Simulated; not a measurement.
# Ca2Sb2Cu2, PBE: a self-consistent calculation at fixed positions

Program: an electronic-structure code (development build), plane waves with its own PAW datasets. The cell is a known structure type with other elements put in, then strained and with its atoms displaced. It was generated, and needn't be a real material.

## Input

Lengths are in Å, energies in eV and positions fractional. Keys for the starting density, mixing and convergence are left out.

```yaml
crystal:
  lattice:
    - [4.372291, 0.00044, -0.017705]
    - [-2.185765, 3.817895, 0.064776]
    - [-0.032404, 0.11818, 8.110157]
  atoms:
    - { symbol: Ca, position: [0.008391, 0.059656, 0.020488] }
    - { symbol: Ca, position: [0.936354, 0.968954, 0.504715] }
    - { symbol: Sb, position: [0.326289, 0.652107, 0.740606] }
    - { symbol: Sb, position: [0.672682, 0.35637, 0.271043] }
    - { symbol: Cu, position: [0.342258, 0.730233, 0.221256] }
    - { symbol: Cu, position: [0.628536, 0.25611, 0.755156] }
kpoints:
  mp_grid: { grid: [5, 5, 3], shift: [0.5, 0.0, 0.0] }
magnetization:
  spin_polarized: false
scf:
  occupations: { method: fermi_dirac }
  lower_state_search: "off"
hamiltonian:
  pseudopotentials: { kind: paw }
  xc: pbe
basis:
  ecutwfc: 420
```

## Result

- Free energy: -29856.4263 eV per cell, -4976.0711 eV per atom (its zero depends on the PAW datasets)
- Energy extrapolated to zero smearing: -29856.4152 eV per cell
- Valence electrons: 88
- k-points at the start of the run: 38
- Spin: not polarised

Electrons near each atom are the smooth valence density's integral over a sphere (radii in Å: Ca 1.40, Sb 1.40, Cu 1.40). The spheres may overlap, only waves up to 11 Å⁻¹ are summed, and the values aren't ionic charges.

| Atom | Electrons |
|---|---|
| Ca 1 | 8.48 |
| Ca 2 | 8.49 |
| Sb 3 | 13.38 |
| Sb 4 | 13.36 |
| Cu 5 | 18.66 |
| Cu 6 | 18.71 |

Long-wave Fourier components of the smooth valence density, as the integral over the cell of the density times exp(-iG·r), in electrons:

| h k l | d, Å | Re | Im |
|---|---|---|---|
| 0 0 1 | 8.107 | 1.16 | -0.49 |
| 0 0 2 | 4.054 | -39.4 | -5.32 |
| 0 1 0 | 3.817 | -2.57 | -0.93 |
| 1 0 0 | 3.795 | -16.9 | 0.41 |
| 1 -1 0 | 3.793 | -19.6 | 2.07 |
| 0 1 1 | 3.493 | 14.8 | 0.41 |
| 1 -1 -1 | 3.465 | -5.14 | 3.12 |
| 1 0 1 | 3.447 | -6.98 | -8.34 |
| 1 0 -1 | 3.427 | 5.92 | -2.41 |
| 0 1 -1 | 3.415 | -13.9 | -1.79 |
| 1 -1 1 | 3.408 | 1.44 | 2.50 |
| 0 1 2 | 2.820 | 29.9 | -2.14 |
| 1 -1 -2 | 2.800 | 29.7 | 3.11 |
| 1 0 2 | 2.781 | 26.8 | 2.78 |

This state isn't known to be the ground state.
